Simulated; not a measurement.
# Ga4H4Sr2, a composed functional: a self-consistent calculation at fixed positions

Program: an electronic-structure code (development build), plane waves with its own PAW datasets. The cell is strained, with displaced atoms. It was generated, and needn't be a real material.

## Input

Lengths are in Å, energies in eV and positions fractional. Keys for the starting density, mixing and convergence are left out.

```yaml
crystal:
  lattice:
    - [1.945096, 3.753169, -4.907154]
    - [-2.424202, 3.892833, -0.110882]
    - [2.189063, 3.620127, 4.913479]
  atoms:
    - { symbol: Ga, position: [0.422561, 0.339757, 0.897713] }
    - { symbol: Ga, position: [0.928168, 0.344232, 0.388769] }
    - { symbol: Ga, position: [0.052047, 0.671655, 0.600348] }
    - { symbol: Ga, position: [0.562481, 0.675097, 0.113467] }
    - { symbol: H, position: [0.11032, 0.330012, 0.215549] }
    - { symbol: H, position: [0.616291, 0.338862, 0.724588] }
    - { symbol: H, position: [0.385252, 0.674162, 0.270701] }
    - { symbol: H, position: [0.884368, 0.678485, 0.77425] }
    - { symbol: Sr, position: [0.004368, 0.999834, 0.000986] }
    - { symbol: Sr, position: [0.48873, 0.01052, 0.500365] }
kpoints:
  mp_grid: { grid: [3, 5, 3], shift: [0.0, 0.5, 0.5] }
magnetization:
  spin_polarized: false
scf:
  occupations: { method: fermi_dirac }
  lower_state_search: "off"
hamiltonian:
  pseudopotentials: { kind: paw }
  xc:
    exchange: { pbe: { weight: 1.0, kappa: 0.948, mu: 0.219 } }
    correlation: { pbe: { weight: 1.0, beta: 0.0314 } }
basis:
  ecutwfc: 420
```

## Result

- Free energy: -22370.3587 eV per cell, -2237.0359 eV per atom (its zero depends on the PAW datasets)
- Energy extrapolated to zero smearing: -22370.3510 eV per cell
- Valence electrons: 76
- k-points at the start of the run: 23
- Spin: not polarised

Electrons near each atom are the smooth valence density's integral over a sphere (radii in Å: Ga 1.40, H 0.66, Sr 1.40). The spheres may overlap, only waves up to 11 Å⁻¹ are summed, and the values aren't ionic charges.

| Atom | Electrons |
|---|---|
| Ga 1 | 12.12 |
| Ga 2 | 12.20 |
| Ga 3 | 12.22 |
| Ga 4 | 12.24 |
| H 5 | 0.68 |
| H 6 | 0.66 |
| H 7 | 0.70 |
| H 8 | 0.68 |
| Sr 9 | 8.01 |
| Sr 10 | 8.02 |

Long-wave Fourier components of the smooth valence density, as its integral over the cell times exp(-iG·r), in electrons:

| h k l | d, Å | Re | Im |
|---|---|---|---|
| 0 0 1 | 5.991 | -0.11 | -1.28 |
| 1 0 0 | 5.832 | 0.48 | -0.39 |
| 1 0 -1 | 4.904 | -26.4 | -2.06 |
| 1 1 0 | 4.220 | -1.54 | -0.30 |
| 0 1 1 | 4.071 | 0.75 | 0.11 |
| 0 1 0 | 4.014 | -10.5 | 0.68 |
| 1 1 1 | 3.777 | -11.5 | -0.24 |
| 1 0 1 | 3.702 | -9.13 | -0.92 |
| 1 1 -1 | 3.195 | 37.2 | 0.04 |
| 2 1 0 | 3.028 | 17.3 | 0.80 |
| 1 -1 -1 | 3.024 | 16.4 | 1.53 |
| 1 0 -2 | 3.023 | -0.17 | -1.82 |
| 0 0 2 | 2.996 | 14.7 | -0.20 |
| 2 0 -1 | 2.961 | -0.29 | -0.15 |

This state isn't known to be the ground state.
